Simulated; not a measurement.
# NdSe2, PBE +U: a self-consistent calculation at fixed positions

Program: an electronic-structure code (development build), plane waves with its own PAW datasets. The cell is a crystal's, with a point defect. It was generated, and needn't be a real material.

## Input

Lengths are in Å, energies in eV and positions fractional. Keys for the starting density, mixing and convergence are left out.

```yaml
crystal:
  lattice:
    - [-2.963772, 0.005631, 2.970789]
    - [2.980041, -0.006358, 2.987059]
    - [-0.011989, 5.91609, -0.000727]
  atoms:
    - { symbol: Nd, position: [0.030473, 0.999029, 0.993631] }
    - { symbol: Se, position: [0.016627, 0.999523, 0.486464] }
    - { symbol: Se, position: [0.507699, 0.504383, 0.005979] }
kpoints:
  mp_grid: { grid: [4, 4, 3], shift: [0.0, 0.0, 0.0] }
magnetization:
  spin_polarized: true
scf:
  occupations: { method: fermi_dirac }
hamiltonian:
  pseudopotentials: { kind: paw }
  xc: pbe
  hubbard:
    projectors: all-electron-ortho-atomic
    sites: [{ species: Nd, l: f, u_eff: 2.48 }]
basis:
  ecutwfc: 420
```

## Result

- Free energy: -18272.1547 eV per cell, -6090.7182 eV per atom (its zero depends on the PAW datasets)
- Energy extrapolated to zero smearing: -18272.1203 eV per cell
- Valence electrons: 46
- k-points at the start of the run: 26
- Spin: collinear
- Total spin moment of the cell: about 2.0 μB

Electrons near each atom are the smooth valence density's integral over a sphere (radii in Å: Nd 1.40, Se 1.40). The spheres may overlap, only waves up to 11 Å⁻¹ are summed, and the values aren't ionic charges. The spin moments are the program's own, from other spheres that don't overlap.

| Atom | Electrons | Spin moment, μB |
|---|---|---|
| Nd 1 | 11.40 | 3.06 |
| Se 2 | 14.83 | -0.63 |
| Se 3 | 15.09 | -0.18 |

Eigenvalues of the Hubbard occupation matrices (spin up; spin down):

- Nd 1 4f: 0.00 0.04 0.04 0.08 1.00 1.00 1.00; 0.00 0.01 0.01 0.01 0.02 0.02 0.03

Long-wave Fourier components of the smooth valence density, as its integral over the cell times exp(-iG·r), in electrons:

| h k l | d, Å | Re | Im |
|---|---|---|---|
| 0 0 1 | 5.916 | 10.9 | -1.33 |
| 0 1 0 | 4.219 | 8.93 | 0.46 |
| 1 0 0 | 4.196 | 8.67 | -2.45 |
| 0 1 -1 | 3.440 | -16.0 | 0.61 |
| 0 1 1 | 3.430 | -15.9 | 0.07 |
| 1 0 1 | 3.427 | -16.0 | 0.07 |
| 1 0 -1 | 3.418 | -16.0 | 0.60 |
| 1 1 0 | 2.979 | 28.0 | -3.11 |
| 1 -1 0 | 2.972 | 28.0 | -2.65 |
| 0 0 2 | 2.958 | 27.7 | 1.51 |
| 1 1 -1 | 2.661 | 5.62 | 0.22 |
| 1 1 1 | 2.660 | 5.48 | -1.76 |
| 1 -1 1 | 2.660 | 5.51 | -1.21 |
| 1 -1 -1 | 2.651 | 5.59 | 0.77 |

This state isn't known to be the ground state. An open f shell has many self-consistent states, and a run often ends in a higher one.
